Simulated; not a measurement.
# Pb2Ga4O9, a composed functional: a self-consistent calculation at fixed positions

Program: an electronic-structure code (development build), plane waves with its own PAW datasets. The cell is a crystal's, with a point defect. It was generated, and needn't be a real material.

## Input

Lengths are in Å, energies in eV and positions fractional. Keys for the starting density, mixing and convergence are left out.

```yaml
crystal:
  lattice:
    - [2.988533, -0.046476, 4.652678]
    - [0.057666, 8.432222, -0.123366]
    - [-2.590353, -0.082702, 4.61767]
  atoms:
    - { symbol: Pb, position: [0.050669, 0.250484, 0.984526] }
    - { symbol: Pb, position: [0.933931, 0.753432, 0.01435] }
    - { symbol: Ga, position: [0.355388, 0.058548, 0.354759] }
    - { symbol: Ga, position: [0.666891, 0.972898, 0.686727] }
    - { symbol: Ga, position: [0.669073, 0.552475, 0.703576] }
    - { symbol: Ga, position: [0.358693, 0.440454, 0.334382] }
    - { symbol: O, position: [0.380849, 0.070946, 0.01167] }
    - { symbol: O, position: [0.350236, 0.441999, 0.004342] }
    - { symbol: O, position: [0.018329, 0.978851, 0.668734] }
    - { symbol: O, position: [0.999791, 0.506326, 0.657557] }
    - { symbol: O, position: [0.625561, 0.832739, 0.365871] }
    - { symbol: O, position: [0.639691, 0.561216, 0.360206] }
    - { symbol: O, position: [0.605361, 0.736233, 0.887802] }
    - { symbol: O, position: [0.377089, 0.241757, 0.484505] }
    - { symbol: O, position: [0.203938, 0.775713, 0.392003] }
kpoints:
  mp_grid: { grid: [4, 2, 4], shift: [0.0, 0.0, 0.5] }
magnetization:
  spin_polarized: false
scf:
  occupations: { method: cold, width: 0.1731 }
  lower_state_search: "off"
hamiltonian:
  pseudopotentials: { kind: paw }
  xc: { exchange: r2scan, correlation: pbe }
basis:
  ecutwfc: 500
```

## Result

- Free energy: -44107.7052 eV per cell, -2940.5137 eV per atom (its zero depends on the PAW datasets)
- Energy extrapolated to zero smearing: -44107.7040 eV per cell
- Valence electrons: 134
- k-points at the start of the run: 16
- Spin: not polarised

Electrons near each atom are the smooth valence density's integral over a sphere (radii in Å: Pb 1.40, Ga 1.40, O 0.95). The spheres may overlap, only waves up to 11 Å⁻¹ are summed, and the values aren't ionic charges.

| Atom | Electrons |
|---|---|
| Pb 1 | 11.79 |
| Pb 2 | 12.07 |
| Ga 3 | 13.28 |
| Ga 4 | 12.29 |
| Ga 5 | 13.37 |
| Ga 6 | 13.01 |
| O 7 | 5.79 |
| O 8 | 5.78 |
| O 9 | 5.66 |
| O 10 | 5.73 |
| O 11 | 5.62 |
| O 12 | 5.71 |
| O 13 | 5.74 |
| O 14 | 5.85 |
| O 15 | 5.30 |

Long-wave Fourier components of the smooth valence density, as its integral over the cell times exp(-iG·r), in electrons:

| h k l | d, Å | Re | Im |
|---|---|---|---|
| 0 1 0 | 8.429 | -1.44 | 6.81 |
| 1 0 0 | 4.883 | -14.9 | -3.58 |
| 0 0 1 | 4.674 | -5.89 | 2.64 |
| 1 0 1 | 4.632 | -8.70 | 14.3 |
| 1 -1 0 | 4.229 | 27.9 | -5.07 |
| 1 1 0 | 4.221 | -25.9 | -0.67 |
| 0 2 0 | 4.215 | 17.0 | -0.85 |
| 0 1 -1 | 4.135 | 4.41 | -2.62 |
| 1 -1 1 | 4.110 | -3.59 | 6.70 |
| 0 1 1 | 4.042 | -7.55 | 0.38 |
| 1 1 1 | 4.011 | 2.86 | -3.71 |
| 1 -2 0 | 3.194 | -24.3 | -0.88 |
| 1 2 0 | 3.187 | -17.3 | 6.50 |
| 0 2 -1 | 3.173 | -27.3 | -11.8 |

This state isn't known to be the ground state.
